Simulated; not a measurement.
# Ca2Ba2Ga2, PBE: a self-consistent calculation at fixed positions

Program: an electronic-structure code (development build), plane waves with its own PAW datasets. The cell is a known structure type with other elements put in, then strained and with its atoms displaced. It was generated, and needn't be a real material.

## Input

Lengths are in Å, energies in eV and positions fractional. Keys for the starting density, mixing and convergence are left out.

```yaml
crystal:
  lattice:
    - [4.996889, -0.011155, -0.008673]
    - [-0.011155, 4.965133, 0.019518]
    - [-0.014806, 0.033321, 8.491667]
  atoms:
    - { symbol: Ca, position: [0.008647, 0.982901, 0.970424] }
    - { symbol: Ca, position: [0.506224, 0.521111, 0.972109] }
    - { symbol: Ba, position: [0.525506, 0.000542, 0.656022] }
    - { symbol: Ba, position: [0.062705, 0.495504, 0.36168] }
    - { symbol: Ga, position: [0.537627, 0.01507, 0.183062] }
    - { symbol: Ga, position: [0.010818, 0.498826, 0.779121] }
kpoints:
  mp_grid: { grid: [4, 4, 2], shift: [0.0, 0.5, 0.5] }
magnetization:
  spin_polarized: false
scf:
  occupations: { method: cold, width: 0.0483 }
  lower_state_search: "off"
hamiltonian:
  pseudopotentials: { kind: paw }
  xc: pbe
basis:
  ecutwfc: 420
```

## Result

- Free energy: -23100.0079 eV per cell, -3850.0013 eV per atom (its zero depends on the PAW datasets)
- Energy extrapolated to zero smearing: -23100.0078 eV per cell
- Valence electrons: 66
- k-points at the start of the run: 16
- Spin: not polarised

Electrons near each atom are the smooth valence density's integral over a sphere (radii in Å: Ca 1.40, Ba 1.40, Ga 1.40). The spheres may overlap, only waves up to 11 Å⁻¹ are summed, and the values aren't ionic charges.

| Atom | Electrons |
|---|---|
| Ca 1 | 8.52 |
| Ca 2 | 8.52 |
| Ba 3 | 7.38 |
| Ba 4 | 7.33 |
| Ga 5 | 11.86 |
| Ga 6 | 11.99 |

Long-wave Fourier components of the smooth valence density, as its integral over the cell times exp(-iG·r), in electrons:

| h k l | d, Å | Re | Im |
|---|---|---|---|
| 0 0 1 | 8.491 | 15.0 | 4.76 |
| 1 0 0 | 4.997 | -0.09 | 0.35 |
| 0 1 0 | 4.965 | -0.04 | 0.48 |
| 1 0 -1 | 4.313 | -3.28 | -10.0 |
| 0 1 1 | 4.301 | 1.63 | -10.0 |
| 1 0 1 | 4.300 | -1.90 | 13.4 |
| 0 1 -1 | 4.271 | 4.15 | 12.8 |
| 0 0 2 | 4.246 | -7.10 | 1.19 |
| 1 -1 0 | 3.530 | -15.5 | 4.18 |
| 1 1 0 | 3.514 | -15.1 | 5.32 |
| 1 -1 -1 | 3.269 | 9.26 | -2.00 |
| 1 1 1 | 3.251 | 13.6 | -0.02 |
| 1 -1 1 | 3.250 | 11.8 | -0.20 |
| 1 1 -1 | 3.244 | 7.81 | -1.16 |

This state isn't known to be the ground state.
